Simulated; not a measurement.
# V4Hf6Ga6, PBE: a self-consistent calculation at fixed positions

Program: an electronic-structure code (development build), plane waves with its own PAW datasets. The cell is a known structure type with other elements put in, then strained and with its atoms displaced. It was generated, and needn't be a real material.

## Input

Lengths are in Å, energies in eV and positions fractional. Keys for the starting density, mixing and convergence are left out.

```yaml
crystal:
  lattice:
    - [3.902089, 6.816692, -0.214071]
    - [-3.712749, 6.707376, -0.170913]
    - [-0.029836, -0.153663, 5.336978]
  atoms:
    - { symbol: V, position: [0.341287, 0.321273, 0.99766] }
    - { symbol: V, position: [0.689392, 0.654099, 0.508204] }
    - { symbol: V, position: [0.68198, 0.650351, 0.997818] }
    - { symbol: V, position: [0.322099, 0.363604, 0.475644] }
    - { symbol: Hf, position: [0.283668, 0.738349, 0.24149] }
    - { symbol: Hf, position: [0.274565, 0.980882, 0.734329] }
    - { symbol: Hf, position: [0.004115, 0.205047, 0.21043] }
    - { symbol: Hf, position: [0.767474, 0.255429, 0.77344] }
    - { symbol: Hf, position: [0.786177, 0.004854, 0.300325] }
    - { symbol: Hf, position: [0.999667, 0.729422, 0.78319] }
    - { symbol: Ga, position: [0.604269, 0.394657, 0.212092] }
    - { symbol: Ga, position: [0.617126, 0.998074, 0.770005] }
    - { symbol: Ga, position: [0.9943, 0.633142, 0.250221] }
    - { symbol: Ga, position: [0.400134, 0.607663, 0.752425] }
    - { symbol: Ga, position: [0.406968, 0.988717, 0.247042] }
    - { symbol: Ga, position: [0.007136, 0.410683, 0.75321] }
kpoints:
  mp_grid: { grid: [3, 3, 4], shift: [0.5, 0.0, 0.5] }
magnetization:
  spin_polarized: false
scf:
  occupations: { method: fermi_dirac }
  lower_state_search: "off"
hamiltonian:
  pseudopotentials: { kind: paw }
  xc: pbe
basis:
  ecutwfc: 420
```

## Result

- Free energy: -128678.7355 eV per cell, -8042.4210 eV per atom (its zero depends on the PAW datasets)
- Energy extrapolated to zero smearing: -128678.5106 eV per cell
- Valence electrons: 286
- k-points at the start of the run: 18
- Spin: not polarised

Electrons near each atom are the smooth valence density's integral over a sphere (radii in Å: V 1.40, Hf 1.40, Ga 1.40). The spheres may overlap, only waves up to 11 Å⁻¹ are summed, and the values aren't ionic charges.

| Atom | Electrons |
|---|---|
| V 1 | 12.17 |
| V 2 | 12.14 |
| V 3 | 12.26 |
| V 4 | 12.09 |
| Hf 5 | 24.14 |
| Hf 6 | 24.01 |
| Hf 7 | 24.06 |
| Hf 8 | 24.11 |
| Hf 9 | 24.10 |
| Hf 10 | 24.15 |
| Ga 11 | 12.64 |
| Ga 12 | 12.44 |
| Ga 13 | 12.57 |
| Ga 14 | 12.57 |
| Ga 15 | 12.45 |
| Ga 16 | 12.60 |

Long-wave Fourier components of the smooth valence density, as its integral over the cell times exp(-iG·r), in electrons:

| h k l | d, Å | Re | Im |
|---|---|---|---|
| 1 1 0 | 6.752 | 18.7 | -3.24 |
| 1 0 0 | 6.712 | 11.8 | 2.26 |
| 0 1 0 | 6.553 | 8.80 | 6.18 |
| 0 0 1 | 5.330 | 10.4 | 0.41 |
| 1 1 -1 | 4.305 | 1.81 | 8.95 |
| 1 0 -1 | 4.252 | 6.88 | -0.09 |
| 0 1 -1 | 4.174 | -4.82 | 2.28 |
| 1 0 1 | 4.101 | 0.67 | 0.25 |
| 0 1 1 | 4.097 | -8.28 | -13.9 |
| 1 1 1 | 4.072 | 5.88 | -20.2 |
| 2 1 0 | 3.923 | -27.6 | 13.1 |
| 1 2 0 | 3.828 | -19.9 | -17.6 |
| 1 -1 0 | 3.806 | -25.1 | 3.80 |
| 2 2 0 | 3.376 | -24.2 | -14.9 |

This state isn't known to be the ground state.
